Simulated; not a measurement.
# Na2O4, PBE: a self-consistent calculation at fixed positions

Program: an electronic-structure code (development build), plane waves with its own PAW datasets. The cell matches entry 4124631 of the Crystallography Open Database, at 1.007 times its volume per atom.

## Input

Lengths are in Å, energies in eV and positions fractional. Keys for the starting density, mixing and convergence are left out.

```yaml
crystal:
  lattice:
    - [4.27036007, 0.0, 0.0]
    - [0.0, 5.55347295, 0.0]
    - [0.0, 0.0, 3.44836588]
  atoms:
    - { symbol: Na, position: [0.0, 0.0, 0.0] }
    - { symbol: Na, position: [0.5, 0.5, 0.5] }
    - { symbol: O, position: [0.12, 0.43, 0.0] }
    - { symbol: O, position: [0.88, 0.57, 0.0] }
    - { symbol: O, position: [0.62, 0.07, 0.5] }
    - { symbol: O, position: [0.38, 0.93, 0.5] }
kpoints:
  mp_grid: { grid: [4, 3, 5], shift: [0.5, 0.5, 0.5] }
magnetization:
  spin_polarized: false
scf:
  occupations: { method: fermi_dirac }
  lower_state_search: "off"
hamiltonian:
  pseudopotentials: { kind: paw }
  xc: pbe
basis:
  ecutwfc: 420
```

## Result

- Free energy: -5237.0705 eV per cell, -872.8451 eV per atom (its zero depends on the PAW datasets)
- Energy extrapolated to zero smearing: -5236.9168 eV per cell
- Valence electrons: 42
- k-points at the start of the run: 12
- Spin: not polarised

Electrons near each atom are the smooth valence density's integral over a sphere (radii in Å: Na 1.40, O 0.95). The spheres may overlap, only waves up to 11 Å⁻¹ are summed, and the values aren't ionic charges.

| Atom | Electrons |
|---|---|
| Na 1 | 8.36 |
| Na 2 | 8.36 |
| O 3 | 5.86 |
| O 4 | 5.86 |
| O 5 | 5.86 |
| O 6 | 5.86 |

Long-wave Fourier components of the smooth valence density, as its integral over the cell times exp(-iG·r), in electrons:

| h k l | d, Å | Re | Im |
|---|---|---|---|
| 1 1 0 | 3.385 | 1.88 | 0.00 |
| 1 -1 0 | 3.385 | 1.88 | 0.00 |
| 0 1 1 | 2.929 | -2.19 | 0.00 |
| 0 1 -1 | 2.929 | -2.19 | 0.00 |
| 0 2 0 | 2.777 | 23.2 | 0.00 |
| 1 0 1 | 2.683 | 24.3 | 0.00 |
| 1 0 -1 | 2.683 | 24.3 | 0.00 |
| 1 1 1 | 2.416 | -4.32 | 0.00 |
| 1 1 -1 | 2.416 | -4.32 | 0.00 |
| 1 -1 1 | 2.416 | 4.32 | 0.00 |
| 1 -1 -1 | 2.416 | 4.32 | 0.00 |
| 1 2 0 | 2.328 | 7.69 | 0.00 |
| 1 -2 0 | 2.328 | -7.69 | 0.00 |
| 2 0 0 | 2.135 | 11.5 | 0.00 |

This state isn't known to be the ground state.
